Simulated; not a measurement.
# Cu5Y, a composed functional: a self-consistent calculation at fixed positions

Program: an electronic-structure code (development build), plane waves with its own PAW datasets. The cell is strained, with displaced atoms. It was generated, and needn't be a real material.

## Input

Lengths are in Å, energies in eV and positions fractional. Keys for the starting density, mixing and convergence are left out.

```yaml
crystal:
  lattice:
    - [2.355222, 4.132984, 0.032506]
    - [-2.621972, 4.286992, -0.065295]
    - [0.080789, -0.015638, 4.082724]
  atoms:
    - { symbol: Cu, position: [0.322232, 0.319516, 0.021067], spin: 1.0 }
    - { symbol: Cu, position: [0.656873, 0.62492, 0.0358], spin: 1.0 }
    - { symbol: Cu, position: [0.431836, 0.510561, 0.49177], spin: 1.0 }
    - { symbol: Cu, position: [0.521868, 0.026907, 0.536423], spin: 1.0 }
    - { symbol: Cu, position: [0.990748, 0.516801, 0.48849], spin: 1.0 }
    - { symbol: "Y", position: [0.95975, 0.046875, 0.026078], spin: 0.0 }
kpoints:
  mp_grid: { grid: [3, 3, 3], shift: [0, 0, 0] }
magnetization:
  spin_polarized: true
scf:
  occupations: { method: fermi_dirac }
hamiltonian:
  pseudopotentials: { kind: paw }
  xc:
    exchange: pbe
    correlation: pbe
    exx: { coeff: 0.12, omega: 0.33 }
basis:
  ecutwfc: 420
```

## Result

The hybrid ran on the mesh above. Its free energy and density were then corrected to a 4×4×5 mesh, by adding the change that a PBE run showed between the two meshes.

- Free energy: -36972.7973 eV per cell, -6162.1329 eV per atom (its zero depends on the PAW datasets)
- Valence electrons: 106
- k-points at the start of the run: 14
- Spin: collinear, with every site's spin moment under 0.01 μB

Electrons near each atom are the smooth valence density's integral over a sphere (radii in Å: Cu 1.40, Y 1.40). The spheres may overlap, only waves up to 11 Å⁻¹ are summed, and the values aren't ionic charges.

| Atom | Electrons |
|---|---|
| Cu 1 | 19.03 |
| Cu 2 | 18.80 |
| Cu 3 | 19.14 |
| Cu 4 | 18.82 |
| Cu 5 | 19.08 |
| Y 6 | 8.98 |

Long-wave Fourier components of the smooth valence density, as its integral over the cell times exp(-iG·r), in electrons:

| h k l | d, Å | Re | Im |
|---|---|---|---|
| 0 1 0 | 4.398 | -28.5 | -5.44 |
| 1 1 0 | 4.204 | -23.2 | 7.98 |
| 1 0 0 | 4.164 | -24.2 | -2.87 |
| 0 0 1 | 4.080 | -9.45 | -5.29 |
| 0 1 -1 | 3.049 | 2.81 | -12.2 |
| 1 0 1 | 2.959 | 4.00 | 1.57 |
| 0 1 1 | 2.937 | 4.68 | 2.73 |
| 1 1 -1 | 2.937 | 9.94 | -11.2 |
| 1 1 1 | 2.919 | 5.11 | -14.7 |
| 1 0 -1 | 2.872 | 2.91 | 5.09 |
| 1 2 0 | 2.509 | 16.4 | 9.43 |
| 1 -1 0 | 2.483 | 15.0 | 2.90 |
| 2 1 0 | 2.378 | 17.9 | -6.27 |
| 0 2 0 | 2.199 | 30.5 | -12.9 |

This state isn't known to be the ground state.
